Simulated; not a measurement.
# Zr4As8, a composed functional: a self-consistent calculation at fixed positions

Program: an electronic-structure code (development build), plane waves with its own PAW datasets. The cell is a slab in vacuum. It was generated, and needn't be a real material.

## Input

Lengths are in Å, energies in eV and positions fractional. Keys for the starting density, mixing and convergence are left out.

```yaml
crystal:
  lattice:
    - [6.947641, 0.0, 0.0]
    - [-0.238955, 8.830321, 0.0]
    - [0.0, 0.0, 19.12674993]
  atoms:
    - { symbol: Zr, position: [0.217762, 0.842681, 0.53751392] }
    - { symbol: Zr, position: [0.75146, 0.138957, 0.4536316] }
    - { symbol: Zr, position: [0.7196, 0.684716, 0.54569522] }
    - { symbol: Zr, position: [0.27013, 0.363375, 0.45052919] }
    - { symbol: As, position: [0.093452, 0.16565, 0.55559622] }
    - { symbol: As, position: [0.925833, 0.881047, 0.44440378] }
    - { symbol: As, position: [0.603966, 0.358668, 0.5458557] }
    - { symbol: As, position: [0.40343, 0.648598, 0.44728996] }
    - { symbol: As, position: [0.101877, 0.555032, 0.55102412] }
    - { symbol: As, position: [0.871463, 0.457512, 0.46086181] }
    - { symbol: As, position: [0.629591, 0.972735, 0.55037036] }
    - { symbol: As, position: [0.399018, 0.038671, 0.4524474] }
kpoints:
  mp_grid: { grid: [3, 2, 1], shift: [0.5, 0.5, 0.0] }
magnetization:
  spin_polarized: false
scf:
  occupations: { method: fermi_dirac }
  lower_state_search: "off"
hamiltonian:
  pseudopotentials: { kind: paw }
  xc: { exchange: r2scan, correlation: pbe }
efield:
  axis: 3
  dipole_correction: true
  amplitude: 0.088
basis:
  ecutwfc: 500
```

## Result

- Free energy: -55688.9613 eV per cell, -4640.7468 eV per atom (its zero depends on the PAW datasets)
- Energy extrapolated to zero smearing: -55688.7546 eV per cell
- Valence electrons: 168
- k-points at the start of the run: 3
- Spin: not polarised

Electrons near each atom are the smooth valence density's integral over a sphere (radii in Å: Zr 1.40, As 1.40). The spheres may overlap, only waves up to 11 Å⁻¹ are summed, and the values aren't ionic charges.

| Atom | Electrons |
|---|---|
| Zr 1 | 9.93 |
| Zr 2 | 10.09 |
| Zr 3 | 9.85 |
| Zr 4 | 9.84 |
| As 5 | 13.80 |
| As 6 | 14.04 |
| As 7 | 13.95 |
| As 8 | 14.03 |
| As 9 | 14.13 |
| As 10 | 14.09 |
| As 11 | 14.21 |
| As 12 | 14.15 |

Long-wave Fourier components of the smooth valence density, as its integral over the cell times exp(-iG·r), in electrons:

| h k l | d, Å | Re | Im |
|---|---|---|---|
| 0 0 1 | 19.127 | -158 | -0.21 |
| 0 0 2 | 9.563 | 130 | 0.32 |
| 0 1 0 | 8.830 | 2.50 | 0.42 |
| 0 1 1 | 8.017 | -1.08 | -1.52 |
| 0 1 -1 | 8.017 | -3.04 | 0.82 |
| 1 0 0 | 6.945 | 0.47 | 2.78 |
| 1 0 1 | 6.528 | -1.61 | -0.71 |
| 1 0 -1 | 6.528 | 1.02 | -4.92 |
| 0 1 2 | 6.488 | -0.81 | 2.27 |
| 0 1 -2 | 6.488 | 2.56 | -1.95 |
| 0 0 3 | 6.376 | -90.6 | -0.32 |
| 1 0 2 | 5.620 | 2.20 | -0.80 |
| 1 0 -2 | 5.620 | -2.58 | 6.60 |
| 1 -1 0 | 5.532 | -11.1 | 2.59 |

This state isn't known to be the ground state.
